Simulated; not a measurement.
# Ce8O15C, PBE: a self-consistent calculation at fixed positions

Program: an electronic-structure code (development build), plane waves with its own PAW datasets. The cell is a crystal's, with a point defect. It was generated, and needn't be a real material.

## Input

Lengths are in Å, energies in eV and positions fractional. Keys for the starting density, mixing and convergence are left out.

```yaml
crystal:
  lattice:
    - [0.0, 5.39018675, 5.39018675]
    - [5.39018675, 0.0, 5.39018675]
    - [5.39018675, 5.39018675, 0.0]
  atoms:
    - { symbol: Ce, position: [0.0, 0.0, 0.0] }
    - { symbol: Ce, position: [0.0, 0.0, 0.5] }
    - { symbol: Ce, position: [0.0, 0.5, 0.0] }
    - { symbol: Ce, position: [0.0, 0.5, 0.5] }
    - { symbol: Ce, position: [0.5, 0.0, 0.0] }
    - { symbol: Ce, position: [0.5, 0.0, 0.5] }
    - { symbol: Ce, position: [0.5, 0.5, 0.0] }
    - { symbol: Ce, position: [0.5, 0.5, 0.5] }
    - { symbol: O, position: [0.125, 0.125, 0.125] }
    - { symbol: O, position: [0.125, 0.125, 0.625] }
    - { symbol: O, position: [0.125, 0.625, 0.125] }
    - { symbol: O, position: [0.125, 0.625, 0.625] }
    - { symbol: O, position: [0.625, 0.125, 0.125] }
    - { symbol: O, position: [0.625, 0.125, 0.625] }
    - { symbol: O, position: [0.625, 0.625, 0.125] }
    - { symbol: O, position: [0.625, 0.625, 0.625] }
    - { symbol: O, position: [0.375, 0.375, 0.375] }
    - { symbol: O, position: [0.375, 0.375, 0.875] }
    - { symbol: O, position: [0.375, 0.875, 0.375] }
    - { symbol: O, position: [0.375, 0.875, 0.875] }
    - { symbol: O, position: [0.875, 0.375, 0.375] }
    - { symbol: O, position: [0.875, 0.375, 0.875] }
    - { symbol: O, position: [0.875, 0.875, 0.375] }
    - { symbol: C, position: [0.875, 0.875, 0.875], spin: 1.0 }
kpoints:
  mp_grid: { grid: [3, 3, 3], shift: [0.0, 0.0, 0.0] }
magnetization:
  spin_polarized: true
scf:
  occupations: { method: fermi_dirac }
hamiltonian:
  pseudopotentials: { kind: paw }
  xc: pbe
basis:
  ecutwfc: 420
total_charge: -1
```

## Result

- Free energy: -61390.8081 eV per cell, -2557.9503 eV per atom (its zero depends on the PAW datasets)
- Energy extrapolated to zero smearing: -61390.7004 eV per cell
- Valence electrons: 191
- k-points at the start of the run: 4
- Spin: collinear
- Total spin moment of the cell: about 0.9 μB

Electrons near each atom are the smooth valence density's integral over a sphere (radii in Å: Ce 1.40, O 0.95, C 1.06). The spheres may overlap, only waves up to 11 Å⁻¹ are summed, and the values aren't ionic charges. The spin moments are the program's own, from other spheres that don't overlap.

| Atom | Electrons | Spin moment, μB |
|---|---|---|
| Ce 1 | 9.60 | 0.03 |
| Ce 2 | 9.60 | 0.03 |
| Ce 3 | 9.60 | 0.03 |
| Ce 4 | 9.53 | 0.00 |
| Ce 5 | 9.60 | 0.03 |
| Ce 6 | 9.53 | 0.00 |
| Ce 7 | 9.53 | 0.00 |
| Ce 8 | 9.53 | 0.00 |
| O 9 | 5.72 | 0.02 |
| O 10 | 5.71 | 0.02 |
| O 11 | 5.71 | 0.02 |
| O 12 | 5.71 | 0.02 |
| O 13 | 5.71 | 0.02 |
| O 14 | 5.71 | 0.02 |
| O 15 | 5.71 | 0.02 |
| O 16 | 5.72 | 0.00 |
| O 17 | 5.72 | 0.00 |
| O 18 | 5.72 | 0.00 |
| O 19 | 5.72 | 0.00 |
| O 20 | 5.72 | 0.00 |
| O 21 | 5.72 | 0.00 |
| O 22 | 5.72 | 0.00 |
| O 23 | 5.72 | 0.00 |
| C 24 | 3.74 | 0.47 |

Long-wave Fourier components of the smooth valence density, as its integral over the cell times exp(-iG·r), in electrons:

| h k l | d, Å | Re | Im |
|---|---|---|---|
| 1 1 1 | 6.224 | 1.39 | -1.41 |
| 0 0 1 | 6.224 | -1.39 | -1.41 |
| 0 1 0 | 6.224 | -1.39 | -1.41 |
| 1 0 0 | 6.224 | -1.39 | -1.41 |
| 0 1 1 | 5.390 | 0.00 | -2.03 |
| 1 0 1 | 5.390 | 0.00 | -2.03 |
| 1 1 0 | 5.390 | 0.00 | -2.03 |
| 0 1 -1 | 3.811 | -2.07 | 0.00 |
| 1 0 -1 | 3.811 | -2.07 | 0.00 |
| 1 1 2 | 3.811 | 2.07 | 0.00 |
| 1 2 1 | 3.811 | 2.07 | 0.00 |
| 1 -1 0 | 3.811 | -2.07 | 0.00 |
| 2 1 1 | 3.811 | 2.07 | 0.00 |
| 0 2 1 | 3.250 | 1.50 | -1.48 |

This state isn't known to be the ground state. An open f shell has many self-consistent states, and a run often ends in a higher one.
